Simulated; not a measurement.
# SbV2Li3C6, a composed functional: a self-consistent calculation at fixed positions

Program: an electronic-structure code (development build), plane waves with its own PAW datasets. The cell is a known structure type with other elements put in, at an estimated volume. It was generated, and needn't be a real material.

## Input

Lengths are in Å, energies in eV and positions fractional. Keys for the starting density, mixing and convergence are left out.

```yaml
crystal:
  lattice:
    - [2.58927528, 4.48022435, 0.0]
    - [2.58927528, -4.48022435, 0.0]
    - [1.73682487, 0.0, -4.85208873]
  atoms:
    - { symbol: Sb, position: [0.0, 0.0, 0.0] }
    - { symbol: V, position: [0.3337, 0.6663, 0.0] }
    - { symbol: V, position: [0.6663, 0.3337, 0.0] }
    - { symbol: Li, position: [0.164, 0.836, 0.5] }
    - { symbol: Li, position: [0.836, 0.164, 0.5] }
    - { symbol: Li, position: [0.5, 0.5, 0.5] }
    - { symbol: C, position: [0.7632, 0.7632, 0.771] }
    - { symbol: C, position: [0.2368, 0.2368, 0.229] }
    - { symbol: C, position: [0.4083, 0.0873, 0.7717] }
    - { symbol: C, position: [0.9127, 0.5917, 0.2283] }
    - { symbol: C, position: [0.5917, 0.9127, 0.2283] }
    - { symbol: C, position: [0.0873, 0.4083, 0.7717] }
kpoints:
  mp_grid: { grid: [4, 4, 4], shift: [0.5, 0.5, 0.5] }
magnetization:
  spin_polarized: false
scf:
  occupations: { method: cold, width: 0.0372 }
  lower_state_search: "off"
hamiltonian:
  pseudopotentials: { kind: paw }
  xc: { exchange: { pbe: 0.57, slater: 0.43 }, correlation: lyp }
basis:
  ecutwfc: 420
```

## Result

- Free energy: -14217.7441 eV per cell, -1184.8120 eV per atom (its zero depends on the PAW datasets)
- Energy extrapolated to zero smearing: -14217.7437 eV per cell
- Valence electrons: 74
- k-points at the start of the run: 20
- Spin: not polarised

Electrons near each atom are the smooth valence density's integral over a sphere (radii in Å: Sb 1.40, V 1.40, Li 1.40, C 1.06). The spheres may overlap, only waves up to 11 Å⁻¹ are summed, and the values aren't ionic charges.

| Atom | Electrons |
|---|---|
| Sb 1 | 14.50 |
| V 2 | 13.03 |
| V 3 | 13.03 |
| Li 4 | 3.54 |
| Li 5 | 3.54 |
| Li 6 | 3.58 |
| C 7 | 3.85 |
| C 8 | 3.85 |
| C 9 | 3.82 |
| C 10 | 3.82 |
| C 11 | 3.82 |
| C 12 | 3.82 |

Long-wave Fourier components of the smooth valence density, as its integral over the cell times exp(-iG·r), in electrons:

| h k l | d, Å | Re | Im |
|---|---|---|---|
| 0 0 1 | 4.852 | 28.5 | 0.00 |
| 1 -1 0 | 4.480 | 2.08 | 0.00 |
| 1 0 0 | 4.283 | 1.55 | 0.00 |
| 0 1 0 | 4.283 | 1.55 | 0.00 |
| 0 1 1 | 3.821 | 1.14 | 0.00 |
| 1 0 1 | 3.821 | 1.14 | 0.00 |
| 1 -1 1 | 3.292 | 0.64 | 0.00 |
| 1 -1 -1 | 3.292 | 0.64 | 0.00 |
| 1 0 -1 | 2.823 | 0.14 | 0.00 |
| 0 1 -1 | 2.823 | 0.14 | 0.00 |
| 1 1 1 | 2.550 | 15.0 | 0.00 |
| 1 -2 0 | 2.547 | 17.2 | 0.00 |
| 2 -1 0 | 2.547 | 17.2 | 0.00 |
| 1 0 2 | 2.444 | 0.13 | 0.00 |

This state isn't known to be the ground state.
